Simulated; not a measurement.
# Pb4O4H4I4, a composed functional: a self-consistent calculation at fixed positions

Program: an electronic-structure code (development build), plane waves with its own PAW datasets. The cell is a known structure type with other elements put in, at an estimated volume, with no exact symmetry. It was generated, and needn't be a real material.

## Input

Lengths are in Å, energies in eV and positions fractional. Keys for the starting density, mixing and convergence are left out.

```yaml
crystal:
  lattice:
    - [7.77992839, -0.02382025, 0.00828918]
    - [-0.0128192, 4.01969595, 0.11079723]
    - [0.01109419, 0.27556233, 10.24926968]
  atoms:
    - { symbol: Pb, position: [0.822562, 0.249701, 0.580258] }
    - { symbol: Pb, position: [0.681127, 0.759394, 0.078825] }
    - { symbol: Pb, position: [0.318987, 0.24233, 0.916384] }
    - { symbol: Pb, position: [0.182393, 0.754799, 0.418577] }
    - { symbol: O, position: [0.882669, 0.753474, 0.475237] }
    - { symbol: O, position: [0.619295, 0.250068, 0.97548] }
    - { symbol: O, position: [0.380575, 0.751693, 0.025468] }
    - { symbol: O, position: [0.120395, 0.24058, 0.5271] }
    - { symbol: H, position: [0.763705, 0.752987, 0.410567] }
    - { symbol: H, position: [0.742734, 0.250599, 0.911209] }
    - { symbol: H, position: [0.256849, 0.75742, 0.091651] }
    - { symbol: H, position: [0.237406, 0.245024, 0.587118] }
    - { symbol: I, position: [0.548216, 0.25272, 0.320896] }
    - { symbol: I, position: [0.947949, 0.745622, 0.821035] }
    - { symbol: I, position: [0.045491, 0.247372, 0.180026] }
    - { symbol: I, position: [0.452446, 0.75086, 0.67855] }
kpoints:
  mp_grid: { grid: [3, 5, 2], shift: [0.5, 0.5, 0.0] }
magnetization:
  spin_polarized: false
scf:
  occupations: { method: gaussian, width: 0.0638 }
  lower_state_search: "off"
hamiltonian:
  pseudopotentials: { kind: paw }
  xc: { exchange: { rpw86: 0.24, b88: 0.76 }, correlation: pbe }
basis:
  ecutwfc: 420
```

## Result

- Free energy: -80352.7189 eV per cell, -5022.0449 eV per atom (its zero depends on the PAW datasets)
- Energy extrapolated to zero smearing: -80352.7189 eV per cell
- Valence electrons: 152
- k-points at the start of the run: 16
- Spin: not polarised

Electrons near each atom are the smooth valence density's integral over a sphere (radii in Å: Pb 1.40, O 0.95, H 0.66, I 1.40). The spheres may overlap, only waves up to 11 Å⁻¹ are summed, and the values aren't ionic charges.

| Atom | Electrons |
|---|---|
| Pb 1 | 11.92 |
| Pb 2 | 11.93 |
| Pb 3 | 11.91 |
| Pb 4 | 11.91 |
| O 5 | 5.72 |
| O 6 | 5.70 |
| O 7 | 5.68 |
| O 8 | 5.74 |
| H 9 | 0.71 |
| H 10 | 0.68 |
| H 11 | 0.66 |
| H 12 | 0.78 |
| I 13 | 15.13 |
| I 14 | 15.13 |
| I 15 | 15.13 |
| I 16 | 15.13 |

Long-wave Fourier components of the smooth valence density, as its integral over the cell times exp(-iG·r), in electrons:

| h k l | d, Å | Re | Im |
|---|---|---|---|
| 0 0 1 | 10.238 | -0.15 | 0.21 |
| 1 0 0 | 7.780 | 0.18 | 0.43 |
| 1 0 1 | 6.201 | -9.38 | 0.47 |
| 1 0 -1 | 6.187 | -9.26 | 0.74 |
| 0 0 2 | 5.119 | 9.57 | 0.25 |
| 1 0 2 | 4.281 | 11.6 | -0.19 |
| 1 0 -2 | 4.271 | -11.6 | 0.48 |
| 0 1 0 | 4.015 | 1.54 | 0.00 |
| 2 0 0 | 3.890 | 15.2 | 1.10 |
| 0 1 1 | 3.809 | -21.1 | -0.20 |
| 0 1 -1 | 3.671 | 21.0 | 0.55 |
| 2 0 1 | 3.639 | -34.4 | -0.45 |
| 2 0 -1 | 3.633 | 33.6 | 0.38 |
| 1 -1 0 | 3.577 | 0.14 | -0.25 |

This state isn't known to be the ground state.
